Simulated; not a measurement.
# Ge2Au2Tm2, PBE: a self-consistent calculation at fixed positions

Program: an electronic-structure code (development build), plane waves with its own PAW datasets. The cell is a known structure type with other elements put in, then strained and with its atoms displaced. It was generated, and needn't be a real material.

## Input

Lengths are in Å, energies in eV and positions fractional. Keys for the starting density, mixing and convergence are left out.

```yaml
crystal:
  lattice:
    - [2.113898, 3.718148, 0.019409]
    - [-2.150495, 3.739277, -0.106387]
    - [0.223822, -0.089349, 7.857431]
  atoms:
    - { symbol: Ge, position: [0.365003, 0.30577, 0.23104] }
    - { symbol: Ge, position: [0.67906, 0.593937, 0.723552] }
    - { symbol: Au, position: [0.316591, 0.34914, 0.779653] }
    - { symbol: Au, position: [0.668397, 0.645264, 0.283353] }
    - { symbol: Tm, position: [0.988497, 0.041923, 0.021374] }
    - { symbol: Tm, position: [0.975198, 0.017644, 0.504756] }
kpoints:
  mp_grid: { grid: [5, 5, 3], shift: [0.0, 0.0, 0.5] }
magnetization:
  spin_polarized: false
scf:
  occupations: { method: fermi_dirac }
  lower_state_search: "off"
hamiltonian:
  pseudopotentials: { kind: paw }
  xc: pbe
basis:
  ecutwfc: 420
```

## Result

- Free energy: -60714.8731 eV per cell, -10119.1455 eV per atom (its zero depends on the PAW datasets)
- Energy extrapolated to zero smearing: -60714.4958 eV per cell
- Valence electrons: 112
- k-points at the start of the run: 38
- Spin: not polarised

Electrons near each atom are the smooth valence density's integral over a sphere (radii in Å: Ge 1.40, Au 1.40, Tm 1.40). The spheres may overlap, only waves up to 11 Å⁻¹ are summed, and the values aren't ionic charges.

| Atom | Electrons |
|---|---|
| Ge 1 | 13.26 |
| Ge 2 | 13.32 |
| Au 3 | 18.07 |
| Au 4 | 18.10 |
| Tm 5 | 20.88 |
| Tm 6 | 20.93 |

Long-wave Fourier components of the smooth valence density, as its integral over the cell times exp(-iG·r), in electrons:

| h k l | d, Å | Re | Im |
|---|---|---|---|
| 0 0 1 | 7.846 | -1.20 | -2.23 |
| 0 0 2 | 3.923 | -12.0 | -1.19 |
| 1 1 0 | 3.728 | 15.8 | -4.57 |
| 0 1 0 | 3.712 | 5.29 | -11.0 |
| 1 0 0 | 3.684 | 10.7 | 5.07 |
| 0 1 -1 | 3.439 | -3.83 | -2.41 |
| 1 1 -1 | 3.397 | 2.94 | 3.21 |
| 1 0 1 | 3.386 | 6.01 | -6.75 |
| 1 1 1 | 3.338 | -4.74 | 3.65 |
| 1 0 -1 | 3.286 | -5.26 | -9.94 |
| 0 1 1 | 3.279 | 4.83 | -14.7 |
| 0 1 -2 | 2.783 | 53.2 | 4.99 |
| 1 0 2 | 2.739 | 48.8 | -2.99 |
| 1 1 -2 | 2.733 | 44.4 | 6.02 |

This state isn't known to be the ground state.
